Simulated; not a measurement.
# In2Si2O6B, r2SCAN: a self-consistent calculation at fixed positions

Program: an electronic-structure code (development build), plane waves with its own PAW datasets. The cell is a crystal's, with a point defect. It was generated, and needn't be a real material.

## Input

Lengths are in Å, energies in eV and positions fractional. Keys for the starting density, mixing and convergence are left out.

```yaml
crystal:
  lattice:
    - [3.278276, 4.062454, -0.090744]
    - [3.302689, -4.081254, -0.095143]
    - [1.175574, -0.005336, -4.581408]
  atoms:
    - { symbol: In, position: [0.308103, 0.677671, 0.990491] }
    - { symbol: In, position: [0.685959, 0.302091, 0.98402] }
    - { symbol: Si, position: [0.218078, 0.208729, 0.607131] }
    - { symbol: Si, position: [0.785427, 0.781913, 0.407069] }
    - { symbol: O, position: [0.016126, 0.00698, 0.480932] }
    - { symbol: B, position: [0.384499, 0.403154, 0.26457] }
    - { symbol: O, position: [0.616961, 0.611748, 0.726883] }
    - { symbol: O, position: [0.377003, 0.084, 0.780137] }
    - { symbol: O, position: [0.91399, 0.619251, 0.210188] }
    - { symbol: O, position: [0.614311, 0.91767, 0.240131] }
    - { symbol: O, position: [0.072523, 0.389734, 0.786964] }
kpoints:
  mp_grid: { grid: [4, 4, 4], shift: [0.0, 0.5, 0.0] }
magnetization:
  spin_polarized: false
scf:
  occupations: { method: fermi_dirac }
  lower_state_search: "off"
hamiltonian:
  pseudopotentials: { kind: paw }
  xc: r2scan
basis:
  ecutwfc: 500
```

## Result

- Free energy: -16068.6175 eV per cell, -1460.7834 eV per atom (its zero depends on the PAW datasets)
- Energy extrapolated to zero smearing: -16068.5713 eV per cell
- Valence electrons: 73
- k-points at the start of the run: 32
- Spin: not polarised

Electrons near each atom are the smooth valence density's integral over a sphere (radii in Å: In 1.40, Si 1.40, O 0.95, B 1.15). The spheres may overlap, only waves up to 11 Å⁻¹ are summed, and the values aren't ionic charges.

| Atom | Electrons |
|---|---|
| In 1 | 12.08 |
| In 2 | 12.01 |
| Si 3 | 8.13 |
| Si 4 | 8.47 |
| O 5 | 6.02 |
| B 6 | 3.33 |
| O 7 | 6.03 |
| O 8 | 6.06 |
| O 9 | 5.96 |
| O 10 | 5.98 |
| O 11 | 5.95 |

Long-wave Fourier components of the smooth valence density, as its integral over the cell times exp(-iG·r), in electrons:

| h k l | d, Å | Re | Im |
|---|---|---|---|
| 0 1 0 | 5.010 | -6.18 | 1.61 |
| 1 0 0 | 4.984 | -5.56 | 1.51 |
| 0 0 1 | 4.546 | 13.7 | 4.02 |
| 1 -1 0 | 4.072 | -3.78 | -0.14 |
| 0 1 1 | 3.807 | -3.09 | -4.36 |
| 1 0 1 | 3.793 | -2.01 | -3.26 |
| 1 1 0 | 3.164 | 0.75 | -2.67 |
| 0 1 -1 | 3.051 | -18.9 | 2.86 |
| 1 0 -1 | 3.046 | -16.1 | 2.62 |
| 1 -1 -1 | 3.034 | -19.6 | -1.38 |
| 1 -1 1 | 3.032 | -17.8 | 1.69 |
| 1 1 1 | 3.016 | 19.1 | 3.12 |
| 0 2 0 | 2.505 | 0.10 | -4.48 |
| 1 -2 0 | 2.500 | 10.7 | -3.55 |

This state isn't known to be the ground state.
